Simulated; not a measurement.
# Cd2Ba3Cl2O5, a composed functional: a self-consistent calculation at fixed positions

Program: an electronic-structure code (development build), plane waves with its own PAW datasets. The cell is a known structure type with other elements put in, then strained and with its atoms displaced. It was generated, and needn't be a real material.

## Input

Lengths are in Å, energies in eV and positions fractional. Keys for the starting density, mixing and convergence are left out.

```yaml
crystal:
  lattice:
    - [-0.006663, 4.295323, 0.043767]
    - [4.050787, -0.006663, 0.008713]
    - [1.996656, 2.016714, -12.724036]
  atoms:
    - { symbol: Cd, position: [0.588468, 0.59014, 0.837592] }
    - { symbol: Cd, position: [0.428172, 0.409943, 0.16776] }
    - { symbol: Ba, position: [0.993141, 0.98828, 0.003415] }
    - { symbol: Ba, position: [0.166324, 0.147467, 0.672967] }
    - { symbol: Ba, position: [0.828095, 0.838294, 0.326921] }
    - { symbol: Cl, position: [0.701324, 0.702011, 0.581969] }
    - { symbol: Cl, position: [0.282733, 0.2873, 0.423156] }
    - { symbol: O, position: [0.507866, 0.513687, 0.002749] }
    - { symbol: O, position: [0.59174, 0.090734, 0.821606] }
    - { symbol: O, position: [0.083553, 0.590639, 0.817618] }
    - { symbol: O, position: [0.404643, 0.902712, 0.18119] }
    - { symbol: O, position: [0.898359, 0.409474, 0.182234] }
kpoints:
  mp_grid: { grid: [4, 5, 2], shift: [0.5, 0.0, 0.0] }
magnetization:
  spin_polarized: false
scf:
  occupations: { method: fermi_dirac, width: 0.065 }
  lower_state_search: "off"
hamiltonian:
  pseudopotentials: { kind: paw }
  xc: { exchange: r2scan, correlation: pbe }
total_charge: -1
basis:
  ecutwfc: 500
```

## Result

- Free energy: -39440.2369 eV per cell, -3286.6864 eV per atom (its zero depends on the PAW datasets)
- Energy extrapolated to zero smearing: -39440.2212 eV per cell
- Valence electrons: 115
- k-points at the start of the run: 20
- Spin: not polarised

Electrons near each atom are the smooth valence density's integral over a sphere (radii in Å: Cd 1.40, Ba 1.40, Cl 1.28, O 0.95). The spheres may overlap, only waves up to 11 Å⁻¹ are summed, and the values aren't ionic charges.

| Atom | Electrons |
|---|---|
| Cd 1 | 19.23 |
| Cd 2 | 19.27 |
| Ba 3 | 7.34 |
| Ba 4 | 7.41 |
| Ba 5 | 7.41 |
| Cl 6 | 6.33 |
| Cl 7 | 6.33 |
| O 8 | 5.72 |
| O 9 | 5.71 |
| O 10 | 5.67 |
| O 11 | 5.72 |
| O 12 | 5.68 |

Long-wave Fourier components of the smooth valence density, as its integral over the cell times exp(-iG·r), in electrons:

| h k l | d, Å | Re | Im |
|---|---|---|---|
| 0 0 1 | 12.748 | 24.7 | -0.48 |
| 0 0 2 | 6.374 | -21.0 | -0.04 |
| 0 0 3 | 4.249 | -31.6 | 1.29 |
| 1 0 0 | 4.249 | -25.0 | 2.33 |
| 1 0 1 | 4.221 | -23.9 | 2.90 |
| 0 1 0 | 4.003 | -23.3 | 1.20 |
| 0 1 1 | 3.998 | -25.1 | 1.58 |
| 1 0 -1 | 3.865 | -4.87 | 0.71 |
| 1 0 2 | 3.802 | -4.20 | 0.29 |
| 0 1 -1 | 3.663 | -2.63 | 0.66 |
| 0 1 2 | 3.651 | -5.12 | 0.41 |
| 1 0 -2 | 3.318 | 19.1 | -0.84 |
| 1 0 3 | 3.253 | 18.6 | -2.73 |
| 0 0 4 | 3.187 | -15.0 | 0.59 |

This state isn't known to be the ground state.
